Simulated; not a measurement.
# Tl4Zr2Se6, r2SCAN: a self-consistent calculation at fixed positions

Program: an electronic-structure code (development build), plane waves with its own PAW datasets. The cell is a known structure type with other elements put in, at an estimated volume. It was generated, and needn't be a real material.

## Input

Lengths are in Å, energies in eV and positions fractional. Keys for the starting density, mixing and convergence are left out.

```yaml
crystal:
  lattice:
    - [8.163127, 0.0, 0.0]
    - [0.0, 3.882691, 0.0]
    - [-1.378726, 0.0, 10.506447]
  atoms:
    - { symbol: Tl, position: [0.06374, 0.25, 0.66029] }
    - { symbol: Tl, position: [0.93626, 0.75, 0.33971] }
    - { symbol: Tl, position: [0.75009, 0.25, 0.00227] }
    - { symbol: Tl, position: [0.24991, 0.75, 0.99773] }
    - { symbol: Zr, position: [0.41111, 0.25, 0.33548] }
    - { symbol: Zr, position: [0.58889, 0.75, 0.66452] }
    - { symbol: Se, position: [0.1362, 0.25, 0.1927] }
    - { symbol: Se, position: [0.8638, 0.75, 0.8073] }
    - { symbol: Se, position: [0.4565, 0.25, 0.7868] }
    - { symbol: Se, position: [0.5435, 0.75, 0.2132] }
    - { symbol: Se, position: [0.6888, 0.25, 0.51506] }
    - { symbol: Se, position: [0.3112, 0.75, 0.48494] }
kpoints:
  mp_grid: { grid: [3, 5, 2], shift: [0.5, 0.0, 0.0] }
magnetization:
  spin_polarized: false
scf:
  occupations: { method: fermi_dirac }
  lower_state_search: "off"
hamiltonian:
  pseudopotentials: { kind: paw }
  xc: r2scan
basis:
  ecutwfc: 500
```

## Result

- Free energy: -87105.7512 eV per cell, -7258.8126 eV per atom (its zero depends on the PAW datasets)
- Energy extrapolated to zero smearing: -87105.7494 eV per cell
- Valence electrons: 172
- k-points at the start of the run: 12
- Spin: not polarised

Electrons near each atom are the smooth valence density's integral over a sphere (radii in Å: Tl 1.40, Zr 1.40, Se 1.40). The spheres may overlap, only waves up to 11 Å⁻¹ are summed, and the values aren't ionic charges.

| Atom | Electrons |
|---|---|
| Tl 1 | 11.17 |
| Tl 2 | 11.17 |
| Tl 3 | 11.18 |
| Tl 4 | 11.18 |
| Zr 5 | 9.97 |
| Zr 6 | 9.97 |
| Se 7 | 15.13 |
| Se 8 | 15.13 |
| Se 9 | 15.16 |
| Se 10 | 15.16 |
| Se 11 | 15.22 |
| Se 12 | 15.22 |

Long-wave Fourier components of the smooth valence density, as its integral over the cell times exp(-iG·r), in electrons:

| h k l | d, Å | Re | Im |
|---|---|---|---|
| 0 0 1 | 10.506 | -12.8 | 0.00 |
| 1 0 0 | 8.094 | -17.0 | 0.00 |
| 1 0 -1 | 6.858 | 26.3 | 0.00 |
| 1 0 1 | 6.043 | -7.91 | 0.00 |
| 0 0 2 | 5.253 | -15.6 | 0.00 |
| 1 0 -2 | 4.694 | 3.10 | 0.00 |
| 1 0 2 | 4.166 | -4.56 | 0.00 |
| 2 0 0 | 4.047 | 1.10 | 0.00 |
| 2 0 -1 | 3.953 | 6.95 | 0.00 |
| 0 1 1 | 3.642 | 4.82 | 0.00 |
| 0 1 -1 | 3.642 | -4.82 | 0.00 |
| 2 0 1 | 3.622 | -17.2 | 0.00 |
| 0 0 3 | 3.502 | -14.0 | 0.00 |
| 1 1 0 | 3.501 | 0.23 | 0.00 |

This state isn't known to be the ground state.
